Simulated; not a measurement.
# PbTi2, a composed functional: a self-consistent calculation at fixed positions

Program: an electronic-structure code (development build), plane waves with its own PAW datasets. The cell is a known structure type with other elements put in, then strained and with its atoms displaced. It was generated, and needn't be a real material.

## Input

Lengths are in Å, energies in eV and positions fractional. Keys for the starting density, mixing and convergence are left out.

```yaml
crystal:
  lattice:
    - [-0.002241, 3.266006, 3.289256]
    - [3.473122, -0.060276, 3.347291]
    - [3.490076, 3.340995, -0.07723]
  atoms:
    - { symbol: Pb, position: [0.98172, 0.069203, 0.963932] }
    - { symbol: Ti, position: [0.304281, 0.243539, 0.264526] }
    - { symbol: Ti, position: [0.755765, 0.741498, 0.747176] }
kpoints:
  mp_grid: { grid: [5, 5, 5], shift: [0.0, 0.5, 0.0] }
magnetization:
  spin_polarized: false
scf:
  occupations: { method: fermi_dirac, width: 0.1037 }
  lower_state_search: "off"
hamiltonian:
  pseudopotentials: { kind: paw }
  xc: { exchange: rpw86, correlation: lyp }
basis:
  ecutwfc: 420
```

## Result

- Free energy: -17016.2298 eV per cell, -5672.0766 eV per atom (its zero depends on the PAW datasets)
- Energy extrapolated to zero smearing: -17016.1372 eV per cell
- Valence electrons: 38
- k-points at the start of the run: 63
- Spin: not polarised

Electrons near each atom are the smooth valence density's integral over a sphere (radii in Å: Pb 1.40, Ti 1.40). The spheres may overlap, only waves up to 11 Å⁻¹ are summed, and the values aren't ionic charges.

| Atom | Electrons |
|---|---|
| Pb 1 | 12.38 |
| Ti 2 | 10.70 |
| Ti 3 | 10.68 |

Long-wave Fourier components of the smooth valence density, as its integral over the cell times exp(-iG·r), in electrons:

| h k l | d, Å | Re | Im |
|---|---|---|---|
| 0 0 1 | 3.980 | 8.39 | 2.19 |
| 0 1 0 | 3.954 | 8.56 | -4.02 |
| 1 0 0 | 3.860 | 6.68 | 1.57 |
| 1 1 1 | 3.857 | 13.0 | -1.54 |
| 0 1 1 | 3.483 | -7.71 | -1.98 |
| 1 1 0 | 3.355 | -7.47 | -0.46 |
| 1 0 1 | 3.332 | -7.11 | 6.28 |
| 1 0 -1 | 2.423 | 17.5 | -2.45 |
| 0 1 -1 | 2.413 | 16.4 | -2.49 |
| 1 1 2 | 2.412 | 17.0 | -1.72 |
| 1 2 1 | 2.409 | 16.6 | -4.42 |
| 1 -1 0 | 2.402 | 16.3 | 0.19 |
| 2 1 1 | 2.318 | 15.4 | -3.74 |
| 0 1 2 | 2.098 | 5.67 | 0.01 |

This state isn't known to be the ground state.
